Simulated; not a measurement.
# ReAg2Cl6, r2SCAN +U: a self-consistent calculation at fixed positions

Program: an electronic-structure code (development build), plane waves with its own PAW datasets. The cell is a slab in vacuum. It was generated, and needn't be a real material.

## Input

Lengths are in Å, energies in eV and positions fractional. Keys for the starting density, mixing and convergence are left out.

```yaml
crystal:
  lattice:
    - [6.931887, 0.0, 0.0]
    - [-3.903877, -5.881135, 0.0]
    - [0.0, 0.0, 16.947437]
  atoms:
    - { symbol: Re, position: [0.429752, 0.560285, 0.053232] }
    - { symbol: Ag, position: [0.428818, 0.586906, 0.292039] }
    - { symbol: Ag, position: [0.066801, 0.8357, 0.140013] }
    - { symbol: Cl, position: [0.037325, 0.55653, 0.298621] }
    - { symbol: Cl, position: [0.548075, 0.433788, 0.172072] }
    - { symbol: Cl, position: [0.039003, 0.340715, 0.101849] }
    - { symbol: Cl, position: [0.479989, 0.874021, 0.13143] }
    - { symbol: Cl, position: [0.999656, 0.0114, 0.261414] }
    - { symbol: Cl, position: [0.816303, 0.755686, 0.009248] }
kpoints:
  mp_grid: { grid: [3, 3, 1], shift: [0.5, 0.5, 0.0] }
magnetization:
  spin_polarized: true
scf:
  occupations: { method: fermi_dirac }
hamiltonian:
  pseudopotentials: { kind: paw }
  xc: r2scan
  hubbard:
    projectors: all-electron-ortho-atomic
    sites: [{ species: Re, l: d, u: 1.4, j: 0.57 }]
basis:
  ecutwfc: 500
```

## Result

- Free energy: -32590.4616 eV per cell, -3621.1624 eV per atom (its zero depends on the PAW datasets)
- Energy extrapolated to zero smearing: -32590.3954 eV per cell
- Valence electrons: 95
- k-points at the start of the run: 5
- Spin: collinear
- Total spin moment of the cell: about 3.0 μB

Electrons near each atom are the smooth valence density's integral over a sphere (radii in Å: Re 1.40, Ag 1.40, Cl 1.28). The spheres may overlap, only waves up to 11 Å⁻¹ are summed, and the values aren't ionic charges. The spin moments are the program's own, from other spheres that don't overlap.

| Atom | Electrons | Spin moment, μB |
|---|---|---|
| Re 1 | 13.16 | 2.31 |
| Ag 2 | 17.75 | -0.03 |
| Ag 3 | 17.79 | -0.03 |
| Cl 4 | 6.05 | -0.26 |
| Cl 5 | 6.17 | 0.04 |
| Cl 6 | 6.18 | 0.07 |
| Cl 7 | 6.16 | 0.01 |
| Cl 8 | 6.06 | -0.26 |
| Cl 9 | 6.25 | 0.06 |

Eigenvalues of the Hubbard occupation matrices (spin up; spin down):

- Re 1 5d: 0.45 0.83 0.99 0.99 0.99; 0.09 0.16 0.17 0.23 0.36

Long-wave Fourier components of the smooth valence density, as its integral over the cell times exp(-iG·r), in electrons:

| h k l | d, Å | Re | Im |
|---|---|---|---|
| 0 0 1 | 16.947 | 38.4 | -66.3 |
| 0 0 2 | 8.474 | -15.8 | -31.1 |
| 1 -1 0 | 6.163 | 23.1 | 9.43 |
| 0 1 0 | 5.881 | -20.9 | 32.0 |
| 1 -1 1 | 5.792 | 16.9 | -15.6 |
| 1 -1 -1 | 5.792 | 5.10 | 10.4 |
| 1 0 0 | 5.775 | -2.24 | -15.6 |
| 0 0 3 | 5.649 | 2.98 | -6.83 |
| 0 1 1 | 5.556 | 18.3 | 27.8 |
| 0 1 -1 | 5.556 | -22.9 | 0.31 |
| 1 0 1 | 5.467 | -13.1 | -1.67 |
| 1 0 -1 | 5.467 | 16.2 | -2.87 |
| 1 -1 2 | 4.984 | -11.9 | -3.54 |
| 1 -1 -2 | 4.984 | 11.4 | 2.20 |

This state isn't known to be the ground state.
